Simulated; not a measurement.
# Ag4La4Sb8, PBE: a self-consistent calculation at fixed positions

Program: an electronic-structure code (development build), plane waves with its own PAW datasets. The cell is strained, with displaced atoms. It was generated, and needn't be a real material.

## Input

Lengths are in Å, energies in eV and positions fractional. Keys for the starting density, mixing and convergence are left out.

```yaml
crystal:
  lattice:
    - [8.508657, 0.00541, 0.227522]
    - [0.002705, 4.341439, 0.042809]
    - [4.535847, 0.108641, 10.711167]
  atoms:
    - { symbol: Ag, position: [0.37527, 0.269762, 0.018667] }
    - { symbol: Ag, position: [0.867128, 0.261279, 0.993893] }
    - { symbol: Ag, position: [0.14071, 0.735641, 0.001699] }
    - { symbol: Ag, position: [0.640788, 0.741879, 0.003972] }
    - { symbol: La, position: [0.239084, 0.248832, 0.741943] }
    - { symbol: La, position: [0.743374, 0.306246, 0.759986] }
    - { symbol: La, position: [0.261683, 0.716477, 0.210604] }
    - { symbol: La, position: [0.743319, 0.765504, 0.237029] }
    - { symbol: Sb, position: [0.476544, 0.271301, 0.326719] }
    - { symbol: Sb, position: [0.968618, 0.232406, 0.311039] }
    - { symbol: Sb, position: [0.041703, 0.752518, 0.673308] }
    - { symbol: Sb, position: [0.521826, 0.760942, 0.685578] }
    - { symbol: Sb, position: [0.108264, 0.234742, 0.498581] }
    - { symbol: Sb, position: [0.632991, 0.259048, 0.489054] }
    - { symbol: Sb, position: [0.37385, 0.806162, 0.505006] }
    - { symbol: Sb, position: [0.892536, 0.750077, 0.492569] }
kpoints:
  mp_grid: { grid: [3, 4, 2], shift: [0.5, 0.5, 0.0] }
magnetization:
  spin_polarized: false
scf:
  occupations: { method: fermi_dirac }
  lower_state_search: "off"
hamiltonian:
  pseudopotentials: { kind: paw }
  xc: pbe
basis:
  ecutwfc: 420
```

## Result

- Free energy: -107235.2227 eV per cell, -6702.2014 eV per atom (its zero depends on the PAW datasets)
- Energy extrapolated to zero smearing: -107235.0471 eV per cell
- Valence electrons: 240
- k-points at the start of the run: 12
- Spin: not polarised

Electrons near each atom are the smooth valence density's integral over a sphere (radii in Å: Ag 1.40, La 1.40, Sb 1.40). The spheres may overlap, only waves up to 11 Å⁻¹ are summed, and the values aren't ionic charges.

| Atom | Electrons |
|---|---|
| Ag 1 | 18.04 |
| Ag 2 | 17.98 |
| Ag 3 | 17.97 |
| Ag 4 | 18.03 |
| La 5 | 8.35 |
| La 6 | 8.29 |
| La 7 | 8.31 |
| La 8 | 8.33 |
| Sb 9 | 13.41 |
| Sb 10 | 13.38 |
| Sb 11 | 13.47 |
| Sb 12 | 13.32 |
| Sb 13 | 13.36 |
| Sb 14 | 13.35 |
| Sb 15 | 13.41 |
| Sb 16 | 13.32 |

Long-wave Fourier components of the smooth valence density, as its integral over the cell times exp(-iG·r), in electrons:

| h k l | d, Å | Re | Im |
|---|---|---|---|
| 0 0 1 | 10.585 | -4.44 | -3.22 |
| 1 0 1 | 8.037 | -0.93 | 2.68 |
| 1 0 0 | 7.746 | 0.62 | 0.01 |
| 1 0 2 | 5.577 | -9.11 | 2.22 |
| 1 0 -1 | 5.293 | -4.34 | -0.96 |
| 0 0 2 | 5.292 | 53.4 | -6.59 |
| 0 1 0 | 4.341 | -3.10 | -0.19 |
| 2 0 1 | 4.250 | -14.4 | 0.43 |
| 0 1 1 | 4.044 | -27.2 | 2.38 |
| 2 0 2 | 4.019 | -16.1 | 5.59 |
| 0 1 -1 | 3.989 | 7.78 | 2.37 |
| 2 0 0 | 3.873 | 13.1 | -1.43 |
| 1 0 3 | 3.873 | -5.36 | 9.73 |
| 1 1 1 | 3.832 | 7.02 | 2.43 |

This state isn't known to be the ground state.
